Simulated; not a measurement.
# Ni4Si2O7, a composed functional: a self-consistent calculation at fixed positions

Program: an electronic-structure code (development build), plane waves with its own PAW datasets. The cell is a crystal's, with a point defect. It was generated, and needn't be a real material.

## Input

Lengths are in Å, energies in eV and positions fractional. Keys for the starting density, mixing and convergence are left out.

```yaml
crystal:
  lattice:
    - [0.126892, 3.769015, 4.040732]
    - [4.119564, -0.034598, 4.202222]
    - [4.062534, 3.873475, 0.022432]
  atoms:
    - { symbol: Ni, position: [0.61881, 0.624865, 0.611537] }
    - { symbol: Ni, position: [0.121662, 0.61032, 0.638913] }
    - { symbol: Ni, position: [0.624721, 0.627016, 0.11286] }
    - { symbol: Ni, position: [0.626184, 0.141203, 0.627267] }
    - { symbol: Si, position: [0.012564, 0.007906, 0.991519] }
    - { symbol: Si, position: [0.269133, 0.239586, 0.246039] }
    - { symbol: O, position: [0.3911, 0.367769, 0.361526] }
    - { symbol: O, position: [0.351899, 0.902943, 0.866763] }
    - { symbol: O, position: [0.375645, 0.343065, 0.896126] }
    - { symbol: O, position: [0.89715, 0.350222, 0.875742] }
    - { symbol: O, position: [0.879264, 0.889287, 0.869594] }
    - { symbol: O, position: [0.373184, 0.914432, 0.353708] }
    - { symbol: O, position: [0.906528, 0.869092, 0.356353] }
kpoints:
  mp_grid: { grid: [4, 4, 4], shift: [0.0, 0.5, 0.5] }
magnetization:
  spin_polarized: false
scf:
  occupations: { method: fermi_dirac }
  lower_state_search: "off"
hamiltonian:
  pseudopotentials: { kind: paw }
  xc: { exchange: { slater: 0.14, pbe: 0.86 }, correlation: pbe }
basis:
  ecutwfc: 420
```

## Result

- Free energy: -28513.1695 eV per cell, -2193.3207 eV per atom (its zero depends on the PAW datasets)
- Energy extrapolated to zero smearing: -28512.8873 eV per cell
- Valence electrons: 122
- k-points at the start of the run: 32
- Spin: not polarised

Electrons near each atom are the smooth valence density's integral over a sphere (radii in Å: Ni 1.38, Si 1.40, O 0.95). The spheres may overlap, only waves up to 11 Å⁻¹ are summed, and the values aren't ionic charges.

| Atom | Electrons |
|---|---|
| Ni 1 | 17.62 |
| Ni 2 | 18.02 |
| Ni 3 | 17.68 |
| Ni 4 | 18.11 |
| Si 5 | 7.21 |
| Si 6 | 6.26 |
| O 7 | 5.78 |
| O 8 | 5.94 |
| O 9 | 5.85 |
| O 10 | 5.85 |
| O 11 | 5.76 |
| O 12 | 5.88 |
| O 13 | 5.77 |

Long-wave Fourier components of the smooth valence density, as its integral over the cell times exp(-iG·r), in electrons:

| h k l | d, Å | Re | Im |
|---|---|---|---|
| 0 1 0 | 4.695 | -15.0 | 18.4 |
| 1 1 1 | 4.643 | -17.4 | -21.7 |
| 0 0 1 | 4.618 | -13.7 | 23.4 |
| 1 0 0 | 4.455 | -22.5 | 14.4 |
| 1 1 0 | 4.105 | -0.17 | 4.54 |
| 0 1 1 | 4.024 | 3.78 | -5.20 |
| 1 0 1 | 3.836 | 1.34 | 5.09 |
| 1 2 1 | 2.942 | -2.02 | 5.18 |
| 0 1 -1 | 2.854 | -2.34 | 1.71 |
| 1 0 -1 | 2.810 | 5.84 | -3.04 |
| 1 1 2 | 2.803 | -2.30 | -7.03 |
| 2 1 1 | 2.754 | 5.46 | -5.50 |
| 1 -1 0 | 2.751 | 5.80 | -3.30 |
| 1 2 0 | 2.508 | 23.2 | 11.7 |

This state isn't known to be the ground state.
